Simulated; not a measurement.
# V2F8, a composed functional: a self-consistent calculation at fixed positions

Program: an electronic-structure code (development build), plane waves with its own PAW datasets. The cell is a known structure type with other elements put in, at an estimated volume. It was generated, and needn't be a real material.

## Input

Lengths are in Å, energies in eV and positions fractional. Keys for the starting density, mixing and convergence are left out.

```yaml
crystal:
  lattice:
    - [4.724782, 0.0, 0.0]
    - [0.0, 4.724782, 0.0]
    - [0.0, 0.0, 4.971242]
  atoms:
    - { symbol: V, position: [0.0, 0.0, 0.25] }
    - { symbol: V, position: [0.0, 0.0, 0.75] }
    - { symbol: F, position: [0.2359, 0.0921, 0.0] }
    - { symbol: F, position: [0.9079, 0.2359, 0.0] }
    - { symbol: F, position: [0.7641, 0.9079, 0.0] }
    - { symbol: F, position: [0.0921, 0.7641, 0.0] }
    - { symbol: F, position: [0.2359, 0.9079, 0.5] }
    - { symbol: F, position: [0.9079, 0.7641, 0.5] }
    - { symbol: F, position: [0.7641, 0.0921, 0.5] }
    - { symbol: F, position: [0.0921, 0.2359, 0.5] }
kpoints:
  mp_grid: { grid: [2, 2, 2], shift: [0, 0, 0] }
magnetization:
  spin_polarized: false
scf:
  occupations: { method: fermi_dirac }
hamiltonian:
  pseudopotentials: { kind: paw }
  xc: { exchange: pbe, correlation: pbe, exx: { coeff: 0.108 } }
basis:
  ecutwfc: 420
```

## Result

The hybrid ran on the mesh above. Its free energy and density were then corrected to a 4×4×4 mesh, by adding the change that a PBE run showed between the two meshes.

- Free energy: -12268.3678 eV per cell, -1226.8368 eV per atom (its zero depends on the PAW datasets)
- Valence electrons: 82
- k-points at the start of the run: 6
- Spin: not polarised

Electrons near each atom are the smooth valence density's integral over a sphere (radii in Å: V 1.40, F 0.96). The spheres may overlap, only waves up to 11 Å⁻¹ are summed, and the values aren't ionic charges.

| Atom | Electrons |
|---|---|
| V 1 | 17.77 |
| V 2 | 17.77 |
| F 3 | 7.10 |
| F 4 | 7.10 |
| F 5 | 7.10 |
| F 6 | 7.10 |
| F 7 | 7.10 |
| F 8 | 7.10 |
| F 9 | 7.10 |
| F 10 | 7.10 |

Long-wave Fourier components of the smooth valence density, as its integral over the cell times exp(-iG·r), in electrons:

| h k l | d, Å | Re | Im |
|---|---|---|---|
| 0 1 0 | 4.725 | 44.0 | 0.00 |
| 1 0 0 | 4.725 | 44.0 | 0.00 |
| 1 1 0 | 3.341 | 20.9 | 0.00 |
| 1 -1 0 | 3.341 | 20.9 | 0.00 |
| 0 0 2 | 2.486 | 25.3 | 0.00 |
| 0 2 0 | 2.362 | 2.74 | 0.00 |
| 2 0 0 | 2.362 | 2.74 | 0.00 |
| 0 1 2 | 2.200 | 3.80 | 0.00 |
| 0 1 -2 | 2.200 | 3.80 | 0.00 |
| 1 0 2 | 2.200 | 3.80 | 0.00 |
| 1 0 -2 | 2.200 | 3.80 | 0.00 |
| 1 2 0 | 2.113 | -1.17 | 0.00 |
| 1 -2 0 | 2.113 | -1.17 | 0.00 |
| 2 1 0 | 2.113 | -1.17 | 0.00 |

This state isn't known to be the ground state.
